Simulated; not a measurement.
# Zr2O2Ga2, a composed functional: a self-consistent calculation at fixed positions

Program: an electronic-structure code (development build), plane waves with its own PAW datasets. The cell is a known structure type with other elements put in, at an estimated volume. It was generated, and needn't be a real material.

## Input

Lengths are in Å, energies in eV and positions fractional. Keys for the starting density, mixing and convergence are left out.

```yaml
crystal:
  lattice:
    - [3.592869, 0.0, 0.0]
    - [0.0, 3.592869, 0.0]
    - [0.0, 0.0, 8.094162]
  atoms:
    - { symbol: Zr, position: [0.0, 0.5, 0.27] }
    - { symbol: Zr, position: [0.5, 0.0, 0.73] }
    - { symbol: O, position: [0.0, 0.5, 0.625] }
    - { symbol: O, position: [0.5, 0.0, 0.375] }
    - { symbol: Ga, position: [0.0, 0.0, 0.0] }
    - { symbol: Ga, position: [0.5, 0.5, 0.0] }
kpoints:
  mp_grid: { grid: [3, 3, 1], shift: [0, 0, 0] }
magnetization:
  spin_polarized: false
scf:
  occupations: { method: fermi_dirac }
hamiltonian:
  pseudopotentials: { kind: paw }
  xc: { preset: r2scan0, exx: 0.167 }
basis:
  ecutwfc: 500
```

## Result

The hybrid ran on the mesh above. Its free energy and density were then corrected to a 5×5×3 mesh, by adding the change that an r2SCAN run showed between the two meshes.

- Free energy: -17105.9849 eV per cell, -2850.9975 eV per atom (its zero depends on the PAW datasets)
- Valence electrons: 62
- k-points at the start of the run: 3
- Spin: not polarised

Electrons near each atom are the smooth valence density's integral over a sphere (radii in Å: Zr 1.40, O 0.95, Ga 1.40). The spheres may overlap, only waves up to 11 Å⁻¹ are summed, and the values aren't ionic charges.

| Atom | Electrons |
|---|---|
| Zr 1 | 9.57 |
| Zr 2 | 9.57 |
| O 3 | 5.49 |
| O 4 | 5.49 |
| Ga 5 | 12.44 |
| Ga 6 | 12.44 |

Long-wave Fourier components of the smooth valence density, as its integral over the cell times exp(-iG·r), in electrons:

| h k l | d, Å | Re | Im |
|---|---|---|---|
| 0 0 1 | 8.094 | 13.6 | 0.00 |
| 0 0 2 | 4.047 | 6.07 | 0.00 |
| 0 1 1 | 3.284 | 0.00 | 5.87 |
| 0 1 -1 | 3.284 | 0.00 | -5.87 |
| 1 0 1 | 3.284 | 0.00 | -5.87 |
| 1 0 -1 | 3.284 | 0.00 | 5.87 |
| 0 0 3 | 2.698 | 26.1 | 0.00 |
| 0 1 2 | 2.687 | 0.00 | 5.95 |
| 0 1 -2 | 2.687 | 0.00 | -5.95 |
| 1 0 2 | 2.687 | 0.00 | -5.95 |
| 1 0 -2 | 2.687 | 0.00 | 5.95 |
| 1 1 0 | 2.541 | -0.77 | 0.00 |
| 1 -1 0 | 2.541 | -0.77 | 0.00 |
| 1 1 1 | 2.424 | 22.4 | 0.00 |

This state isn't known to be the ground state.
